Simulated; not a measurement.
# Er2Te6, PBE: a self-consistent calculation at fixed positions

Program: an electronic-structure code (development build), plane waves with its own PAW datasets. The cell matches entry 4110940 of the Crystallography Open Database, at 1.032 times its volume per atom.

## Input

Lengths are in Å, energies in eV and positions fractional. Keys for the starting density, mixing and convergence are left out.

```yaml
crystal:
  lattice:
    - [2.16094239, 12.76952656, 0.0]
    - [2.16094239, -12.76952656, 0.0]
    - [0.0, 0.0, -4.32340046]
  atoms:
    - { symbol: Er, position: [0.3298, 0.6702, 0.25] }
    - { symbol: Er, position: [0.6702, 0.3298, 0.75] }
    - { symbol: Te, position: [0.20566, 0.79434, 0.25] }
    - { symbol: Te, position: [0.79434, 0.20566, 0.75] }
    - { symbol: Te, position: [0.92803, 0.07197, 0.25] }
    - { symbol: Te, position: [0.07197, 0.92803, 0.75] }
    - { symbol: Te, position: [0.42816, 0.57184, 0.75] }
    - { symbol: Te, position: [0.57184, 0.42816, 0.25] }
kpoints:
  mp_grid: { grid: [4, 4, 4], shift: [0.5, 0.5, 0.5] }
magnetization:
  spin_polarized: true
scf:
  occupations: { method: fermi_dirac, width: 0.1367 }
hamiltonian:
  pseudopotentials: { kind: paw }
  xc: pbe
basis:
  ecutwfc: 420
```

## Result

- Free energy: -66061.1172 eV per cell, -8257.6397 eV per atom (its zero depends on the PAW datasets)
- Energy extrapolated to zero smearing: -66060.8618 eV per cell
- Valence electrons: 140
- k-points at the start of the run: 32 (the crystal's symmetry wasn't imposed)
- Spin: collinear
- Total spin moment of the cell: about 0.0 μB

Electrons near each atom are the smooth valence density's integral over a sphere (radii in Å: Er 1.40, Te 1.40). The spheres may overlap, only waves up to 11 Å⁻¹ are summed, and the values aren't ionic charges. The spin moments are the program's own, from other spheres that don't overlap.

| Atom | Electrons | Spin moment, μB |
|---|---|---|
| Er 1 | 19.85 | -2.58 |
| Er 2 | 19.85 | 2.58 |
| Te 3 | 14.18 | 0.01 |
| Te 4 | 14.18 | -0.01 |
| Te 5 | 14.04 | 0.00 |
| Te 6 | 14.04 | 0.00 |
| Te 7 | 14.05 | 0.00 |
| Te 8 | 14.05 | 0.00 |

Long-wave Fourier components of the smooth valence density, as its integral over the cell times exp(-iG·r), in electrons:

| h k l | d, Å | Re | Im |
|---|---|---|---|
| 1 -1 0 | 12.770 | -11.0 | 0.00 |
| 2 -2 0 | 6.385 | -17.1 | 0.00 |
| 0 1 0 | 4.261 | -10.0 | 0.00 |
| 1 0 0 | 4.261 | -10.0 | 0.00 |
| 3 -3 0 | 4.256 | -6.36 | 0.00 |
| 1 -1 1 | 4.095 | 16.2 | 0.00 |
| 1 -1 -1 | 4.095 | -16.2 | 0.00 |
| 1 -2 0 | 3.854 | 16.1 | 0.00 |
| 2 -1 0 | 3.854 | 16.1 | 0.00 |
| 2 -2 1 | 3.580 | -9.56 | 0.00 |
| 2 -2 -1 | 3.580 | 9.56 | 0.00 |
| 3 -2 0 | 3.299 | 1.90 | 0.00 |
| 2 -3 0 | 3.299 | 1.90 | 0.00 |
| 4 -4 0 | 3.192 | -66.1 | 0.00 |

This state isn't known to be the ground state. An open f shell has many self-consistent states, and a run often ends in a higher one.
